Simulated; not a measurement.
# Ge4S4, RPBE with spin-orbit coupling: a self-consistent calculation at fixed positions

Program: an electronic-structure code (development build), plane waves with its own PAW datasets. The cell is a known structure type with other elements put in, at an estimated volume. It was generated, and needn't be a real material.

## Input

Lengths are in Å, energies in eV and positions fractional. Keys for the starting density, mixing and convergence are left out.

```yaml
crystal:
  lattice:
    - [4.207214, 0.0, 0.0]
    - [0.0, 3.669305, 0.0]
    - [0.0, 0.0, 10.364346]
  atoms:
    - { symbol: Ge, position: [0.106, 0.25, 0.879] }
    - { symbol: Ge, position: [0.394, 0.25, 0.379] }
    - { symbol: Ge, position: [0.606, 0.75, 0.621] }
    - { symbol: Ge, position: [0.894, 0.75, 0.121] }
    - { symbol: S, position: [0.503, 0.25, 0.148] }
    - { symbol: S, position: [0.997, 0.25, 0.648] }
    - { symbol: S, position: [0.003, 0.75, 0.352] }
    - { symbol: S, position: [0.497, 0.75, 0.852] }
kpoints:
  mp_grid: { grid: [4, 5, 2], shift: [0.5, 0.0, 0.0] }
magnetization:
  noncollinear: true
  spin_orbit: true
scf:
  occupations: { method: fermi_dirac }
hamiltonian:
  pseudopotentials: { kind: paw_fr }
  xc: rpbe
basis:
  ecutwfc: 420
```

## Result

- Free energy: -20827.0579 eV per cell, -2603.3822 eV per atom (its zero depends on the PAW datasets)
- Energy extrapolated to zero smearing: -20827.0574 eV per cell
- Valence electrons: 80
- k-points at the start of the run: 12
- Spin: spinor wavefunctions, with every site's spin moment under 0.01 μB

Electrons near each atom are the smooth valence density's integral over a sphere (radii in Å: Ge 1.40, S 1.32). The spheres may overlap, only waves up to 11 Å⁻¹ are summed, and the values aren't ionic charges.

| Atom | Electrons |
|---|---|
| Ge 1 | 12.71 |
| Ge 2 | 12.71 |
| Ge 3 | 12.71 |
| Ge 4 | 12.71 |
| S 5 | 5.36 |
| S 6 | 5.36 |
| S 7 | 5.36 |
| S 8 | 5.36 |

Long-wave Fourier components of the smooth valence density, as its integral over the cell times exp(-iG·r), in electrons:

| h k l | d, Å | Re | Im |
|---|---|---|---|
| 0 0 2 | 5.182 | -2.65 | 0.00 |
| 1 0 1 | 3.898 | 16.1 | 0.00 |
| 1 0 -1 | 3.898 | 16.1 | 0.00 |
| 1 0 2 | 3.266 | 24.9 | 0.00 |
| 1 0 -2 | 3.266 | -24.9 | 0.00 |
| 0 1 2 | 2.995 | 28.3 | 0.00 |
| 0 1 -2 | 2.995 | -28.3 | 0.00 |
| 1 1 0 | 2.765 | -22.3 | 0.00 |
| 1 -1 0 | 2.765 | 22.3 | 0.00 |
| 1 1 1 | 2.672 | 26.2 | 0.00 |
| 1 1 -1 | 2.672 | -26.2 | 0.00 |
| 1 -1 1 | 2.672 | -26.2 | 0.00 |
| 1 -1 -1 | 2.672 | 26.2 | 0.00 |
| 1 0 3 | 2.670 | -10.3 | 0.00 |

This state isn't known to be the ground state.
